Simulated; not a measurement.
# MnO3Sr, r2SCAN: a self-consistent calculation at fixed positions

Program: an electronic-structure code (development build), plane waves with its own PAW datasets. The cell is a known structure type with other elements put in, at an estimated volume. It was generated, and needn't be a real material.

## Input

Lengths are in Å, energies in eV and positions fractional. Keys for the starting density, mixing and convergence are left out.

```yaml
crystal:
  lattice:
    - [3.76160265, 0.0, 0.0]
    - [0.0, 3.76160265, 0.0]
    - [0.0, 0.0, 3.76160265]
  atoms:
    - { symbol: Mn, position: [0.0, 0.0, 0.0], spin: 4.5 }
    - { symbol: O, position: [0.5, 0.0, 0.0] }
    - { symbol: O, position: [0.0, 0.5, 0.0] }
    - { symbol: O, position: [0.0, 0.0, 0.5] }
    - { symbol: Sr, position: [0.5, 0.5, 0.5] }
kpoints:
  mp_grid: { grid: [5, 5, 5], shift: [0.0, 0.0, 0.0] }
magnetization:
  spin_polarized: true
scf:
  occupations: { method: fermi_dirac, width: 0.016 }
hamiltonian:
  pseudopotentials: { kind: paw }
  xc: r2scan
basis:
  ecutwfc: 500
```

## Result

- Free energy: -9169.8654 eV per cell, -1833.9731 eV per atom (its zero depends on the PAW datasets)
- Energy extrapolated to zero smearing: -9169.8654 eV per cell
- Valence electrons: 43
- k-points at the start of the run: 10
- Spin: collinear
- Total spin moment of the cell: about 3.0 μB

Electrons near each atom are the smooth valence density's integral over a sphere (radii in Å: Mn 1.40, O 0.95, Sr 1.40). The spheres may overlap, only waves up to 11 Å⁻¹ are summed, and the values aren't ionic charges. The spin moments are the program's own, from other spheres that don't overlap.

| Atom | Electrons | Spin moment, μB |
|---|---|---|
| Mn 1 | 15.99 | 2.36 |
| O 2 | 5.79 | 0.09 |
| O 3 | 5.79 | 0.09 |
| O 4 | 5.79 | 0.09 |
| Sr 5 | 8.13 | 0.01 |

Long-wave Fourier components of the smooth valence density, as its integral over the cell times exp(-iG·r), in electrons:

| h k l | d, Å | Re | Im |
|---|---|---|---|
| 0 0 1 | 3.762 | 10.6 | 0.00 |
| 0 1 0 | 3.762 | 10.6 | 0.00 |
| 1 0 0 | 3.762 | 10.6 | 0.00 |
| 0 1 1 | 2.660 | 9.18 | 0.00 |
| 0 1 -1 | 2.660 | 9.18 | 0.00 |
| 1 0 1 | 2.660 | 9.18 | 0.00 |
| 1 0 -1 | 2.660 | 9.18 | 0.00 |
| 1 1 0 | 2.660 | 9.18 | 0.00 |
| 1 -1 0 | 2.660 | 9.18 | 0.00 |
| 1 1 1 | 2.172 | -4.96 | 0.00 |
| 1 1 -1 | 2.172 | -4.96 | 0.00 |
| 1 -1 1 | 2.172 | -4.96 | 0.00 |
| 1 -1 -1 | 2.172 | -4.96 | 0.00 |
| 0 0 2 | 1.881 | 17.2 | 0.00 |

This state isn't known to be the ground state.
